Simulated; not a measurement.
# IPbLi2, LDA: a self-consistent calculation at fixed positions

Program: an electronic-structure code (development build), plane waves with its own PAW datasets. The cell is a known structure type with other elements put in, then strained and with its atoms displaced. It was generated, and needn't be a real material.

## Input

Lengths are in Å, energies in eV and positions fractional. Keys for the starting density, mixing and convergence are left out.

```yaml
crystal:
  lattice:
    - [2.001532, 3.535366, -0.083269]
    - [-2.139417, 3.614974, -0.096653]
    - [0.069171, -2.563596, 7.237218]
  atoms:
    - { symbol: I, position: [0.009543, 0.005591, 0.99771] }
    - { symbol: Pb, position: [0.517173, 0.506574, 0.50666] }
    - { symbol: Li, position: [0.253236, 0.215419, 0.705885] }
    - { symbol: Li, position: [0.756261, 0.794554, 0.305594] }
kpoints:
  mp_grid: { grid: [5, 5, 3], shift: [0.0, 0.0, 0.0] }
magnetization:
  spin_polarized: false
scf:
  occupations: { method: gaussian, width: 0.2607 }
  lower_state_search: "off"
hamiltonian:
  pseudopotentials: { kind: paw }
  xc: lda
basis:
  ecutwfc: 420
```

## Result

- Free energy: -19362.6532 eV per cell, -4840.6633 eV per atom (its zero depends on the PAW datasets)
- Energy extrapolated to zero smearing: -19362.6024 eV per cell
- Valence electrons: 37
- k-points at the start of the run: 38
- Spin: not polarised

Electrons near each atom are the smooth valence density's integral over a sphere (radii in Å: I 1.40, Pb 1.40, Li 1.40). The spheres may overlap, only waves up to 11 Å⁻¹ are summed, and the values aren't ionic charges.

| Atom | Electrons |
|---|---|
| I 1 | 15.05 |
| Pb 2 | 12.05 |
| Li 3 | 2.60 |
| Li 4 | 2.57 |

Long-wave Fourier components of the smooth valence density, as its integral over the cell times exp(-iG·r), in electrons:

| h k l | d, Å | Re | Im |
|---|---|---|---|
| 0 0 1 | 7.170 | 1.45 | 0.80 |
| 0 0 2 | 3.585 | 17.3 | -0.17 |
| 0 1 0 | 3.573 | 3.85 | -0.08 |
| 1 1 -1 | 3.550 | 3.03 | -0.32 |
| 0 1 -1 | 3.481 | 16.0 | -0.58 |
| 1 0 0 | 3.465 | 2.89 | 0.23 |
| 1 0 -1 | 3.368 | 15.7 | -1.40 |
| 1 1 0 | 3.338 | 15.5 | -2.06 |
| 1 1 -2 | 3.045 | 21.0 | -1.71 |
| 0 1 1 | 2.974 | 20.3 | -1.02 |
| 1 0 1 | 2.920 | 20.3 | -1.74 |
| 0 1 -2 | 2.821 | 3.92 | -0.85 |
| 1 0 -2 | 2.753 | 4.56 | -0.57 |
| 1 1 1 | 2.682 | 4.50 | 0.33 |

This state isn't known to be the ground state.
